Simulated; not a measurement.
# Ni2Sn2, a composed functional +U: a self-consistent calculation at fixed positions

Program: an electronic-structure code (development build), plane waves with its own PAW datasets. The cell is a known structure type with other elements put in, at an estimated volume. It was generated, and needn't be a real material.

## Input

Lengths are in Å, energies in eV and positions fractional. Keys for the starting density, mixing and convergence are left out.

```yaml
crystal:
  lattice:
    - [1.929901, 3.342685, 0.0]
    - [-1.929901, 3.342685, 0.0]
    - [0.0, 0.0, 5.45997]
  atoms:
    - { symbol: Ni, position: [0.0, 0.0, 0.0], spin: 2.0 }
    - { symbol: Ni, position: [0.0, 0.0, 0.5], spin: 2.0 }
    - { symbol: Sn, position: [0.3333, 0.3334, 0.25], spin: 0.0 }
    - { symbol: Sn, position: [0.6666, 0.6667, 0.75], spin: 0.0 }
kpoints:
  mp_grid: { grid: [5, 5, 4], shift: [0.0, 0.0, 0.5] }
magnetization:
  spin_polarized: true
scf:
  occupations: { method: gaussian, width: 0.0162 }
hamiltonian:
  pseudopotentials: { kind: paw }
  xc: { exchange: slater, correlation: pbe }
  hubbard:
    projectors: all-electron-ortho-atomic
    sites: [{ species: Ni, l: d, u_eff: 3.97 }]
basis:
  ecutwfc: 420
```

## Result

- Free energy: -23129.1104 eV per cell, -5782.2776 eV per atom (its zero depends on the PAW datasets)
- Energy extrapolated to zero smearing: -23129.1099 eV per cell
- Valence electrons: 64
- k-points at the start of the run: 18
- Spin: collinear, with every site's spin moment under 0.01 μB

Electrons near each atom are the smooth valence density's integral over a sphere (radii in Å: Ni 1.38, Sn 1.40). The spheres may overlap, only waves up to 11 Å⁻¹ are summed, and the values aren't ionic charges.

| Atom | Electrons |
|---|---|
| Ni 1 | 17.83 |
| Ni 2 | 17.83 |
| Sn 3 | 12.35 |
| Sn 4 | 12.35 |

Long-wave Fourier components of the smooth valence density, as the integral over the cell of the density times exp(-iG·r), in electrons:

| h k l | d, Å | Re | Im |
|---|---|---|---|
| 0 1 0 | 3.343 | 19.8 | 0.00 |
| 1 0 0 | 3.343 | 19.8 | 0.00 |
| 1 1 0 | 3.343 | 19.8 | 0.00 |
| 0 1 1 | 2.851 | -13.4 | 0.00 |
| 0 1 -1 | 2.851 | 13.4 | 0.00 |
| 1 0 1 | 2.851 | -13.4 | 0.00 |
| 1 0 -1 | 2.851 | 13.4 | 0.00 |
| 1 1 1 | 2.851 | 13.4 | 0.00 |
| 1 1 -1 | 2.851 | -13.4 | 0.00 |
| 0 0 2 | 2.730 | 11.1 | 0.00 |
| 0 1 2 | 2.114 | 27.5 | 0.00 |
| 0 1 -2 | 2.114 | 27.5 | 0.00 |
| 1 0 2 | 2.114 | 27.5 | 0.00 |
| 1 0 -2 | 2.114 | 27.5 | 0.00 |

This state isn't known to be the ground state.
